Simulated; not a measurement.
# GdB2Al3, r2SCAN: a self-consistent calculation at fixed positions

Program: an electronic-structure code (development build), plane waves with its own PAW datasets. The cell is a known structure type with other elements put in, then strained and with its atoms displaced. It was generated, and needn't be a real material.

## Input

Lengths are in Å, energies in eV and positions fractional. Keys for the starting density, mixing and convergence are left out.

```yaml
crystal:
  lattice:
    - [5.212387, -0.028156, 0.021398]
    - [-2.630577, 4.500495, -0.001118]
    - [0.016643, 0.008605, 4.081313]
  atoms:
    - { symbol: Gd, position: [0.000861, 0.008347, 0.991892] }
    - { symbol: B, position: [0.332015, 0.660027, 0.998474] }
    - { symbol: B, position: [0.656281, 0.316332, 0.992678] }
    - { symbol: Al, position: [0.495895, 0.99825, 0.505067] }
    - { symbol: Al, position: [0.507968, 0.503649, 0.503127] }
    - { symbol: Al, position: [0.003615, 0.499571, 0.498569] }
kpoints:
  mp_grid: { grid: [4, 4, 5], shift: [0.5, 0.5, 0.5] }
magnetization:
  spin_polarized: false
scf:
  occupations: { method: fermi_dirac }
  lower_state_search: standard
hamiltonian:
  pseudopotentials: { kind: paw }
  xc: r2scan
basis:
  ecutwfc: 500
```

## Result

- Free energy: -11271.3469 eV per cell, -1878.5578 eV per atom (its zero depends on the PAW datasets)
- Energy extrapolated to zero smearing: -11271.2812 eV per cell
- Valence electrons: 33
- k-points at the start of the run: 40
- Spin: not polarised

Electrons near each atom are the smooth valence density's integral over a sphere (radii in Å: Gd 1.40, B 1.15, Al 1.40). The spheres may overlap, only waves up to 11 Å⁻¹ are summed, and the values aren't ionic charges.

| Atom | Electrons |
|---|---|
| Gd 1 | 15.84 |
| B 2 | 2.42 |
| B 3 | 2.42 |
| Al 4 | 2.27 |
| Al 5 | 2.24 |
| Al 6 | 2.25 |

Long-wave Fourier components of the smooth valence density, as its integral over the cell times exp(-iG·r), in electrons:

| h k l | d, Å | Re | Im |
|---|---|---|---|
| 1 -1 0 | 4.528 | 10.1 | 0.71 |
| 0 1 0 | 4.486 | 10.2 | -0.83 |
| 1 0 0 | 4.486 | 10.0 | -0.16 |
| 0 0 1 | 4.081 | 13.2 | 0.85 |
| 1 -1 1 | 3.039 | 9.77 | 1.07 |
| 1 0 1 | 3.033 | 9.63 | 0.35 |
| 0 1 1 | 3.025 | 9.86 | -0.16 |
| 1 -1 -1 | 3.024 | 9.68 | 0.07 |
| 0 1 -1 | 3.012 | 9.66 | -1.19 |
| 1 0 -1 | 3.005 | 9.62 | -0.57 |
| 1 -2 0 | 2.606 | 11.0 | 0.68 |
| 2 -1 0 | 2.606 | 11.0 | 0.42 |
| 1 1 0 | 2.582 | 10.9 | -0.31 |
| 2 -2 0 | 2.264 | 6.99 | 0.79 |

This state isn't known to be the ground state.
